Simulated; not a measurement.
# Ba3MgTa2O9, PBE: a self-consistent calculation at fixed positions

Program: an electronic-structure code (development build), plane waves with its own PAW datasets. The cell is strained, with displaced atoms. It was generated, and needn't be a real material.

## Input

Lengths are in Å, energies in eV and positions fractional. Keys for the starting density, mixing and convergence are left out.

```yaml
crystal:
  lattice:
    - [5.850681, 0.054729, -0.001742]
    - [-2.877939, 5.018775, -0.019691]
    - [-0.00214, -0.029171, 7.210439]
  atoms:
    - { symbol: Ba, position: [0.328469, 0.666519, 0.66512] }
    - { symbol: Ba, position: [0.670129, 0.331935, 0.336403] }
    - { symbol: Ba, position: [0.99889, 0.004549, 0.000936] }
    - { symbol: Mg, position: [0.999679, 0.003854, 0.497548] }
    - { symbol: Ta, position: [0.330279, 0.66098, 0.175404] }
    - { symbol: Ta, position: [0.674496, 0.339094, 0.81835] }
    - { symbol: O, position: [0.500229, 0.003988, 0.998316] }
    - { symbol: O, position: [0.997306, 0.504443, 0.00075] }
    - { symbol: O, position: [0.496257, 0.495651, 0.005152] }
    - { symbol: O, position: [0.17545, 0.339645, 0.327837] }
    - { symbol: O, position: [0.657983, 0.826068, 0.327578] }
    - { symbol: O, position: [0.177358, 0.829311, 0.325897] }
    - { symbol: O, position: [0.341444, 0.167774, 0.67169] }
    - { symbol: O, position: [0.829591, 0.65735, 0.675556] }
    - { symbol: O, position: [0.828988, 0.165941, 0.677191] }
kpoints:
  mp_grid: { grid: [4, 4, 3], shift: [0.0, 0.5, 0.0] }
magnetization:
  spin_polarized: false
scf:
  occupations: { method: fermi_dirac }
  lower_state_search: "off"
hamiltonian:
  pseudopotentials: { kind: paw }
  xc: pbe
basis:
  ecutwfc: 420
```

## Result

- Free energy: -44766.6599 eV per cell, -2984.4440 eV per atom (its zero depends on the PAW datasets)
- Energy extrapolated to zero smearing: -44766.6599 eV per cell
- Valence electrons: 120
- k-points at the start of the run: 24
- Spin: not polarised

Electrons near each atom are the smooth valence density's integral over a sphere (radii in Å: Ba 1.40, Mg 1.40, Ta 1.40, O 0.95). The spheres may overlap, only waves up to 11 Å⁻¹ are summed, and the values aren't ionic charges.

| Atom | Electrons |
|---|---|
| Ba 1 | 7.38 |
| Ba 2 | 7.38 |
| Ba 3 | 7.39 |
| Mg 4 | 9.42 |
| Ta 5 | 11.69 |
| Ta 6 | 11.75 |
| O 7 | 5.69 |
| O 8 | 5.72 |
| O 9 | 5.72 |
| O 10 | 5.72 |
| O 11 | 5.70 |
| O 12 | 5.72 |
| O 13 | 5.70 |
| O 14 | 5.73 |
| O 15 | 5.74 |

Long-wave Fourier components of the smooth valence density, as its integral over the cell times exp(-iG·r), in electrons:

| h k l | d, Å | Re | Im |
|---|---|---|---|
| 0 0 1 | 7.210 | 1.68 | -0.04 |
| 1 0 0 | 5.103 | -1.70 | -0.07 |
| 0 1 0 | 5.045 | -2.48 | -0.44 |
| 1 -1 0 | 5.020 | -2.33 | 0.18 |
| 1 0 -1 | 4.174 | 3.90 | -0.41 |
| 1 0 1 | 4.156 | -24.6 | 0.49 |
| 0 1 -1 | 4.150 | -24.5 | 0.03 |
| 1 -1 1 | 4.127 | 3.17 | -0.75 |
| 0 1 1 | 4.118 | 2.45 | 0.35 |
| 1 -1 -1 | 4.113 | -24.6 | 0.70 |
| 0 0 2 | 3.605 | -4.11 | -0.18 |
| 1 0 -2 | 2.951 | 16.1 | -0.98 |
| 0 1 -2 | 2.945 | 2.78 | -0.79 |
| 1 1 0 | 2.940 | 16.0 | -0.14 |

This state isn't known to be the ground state.
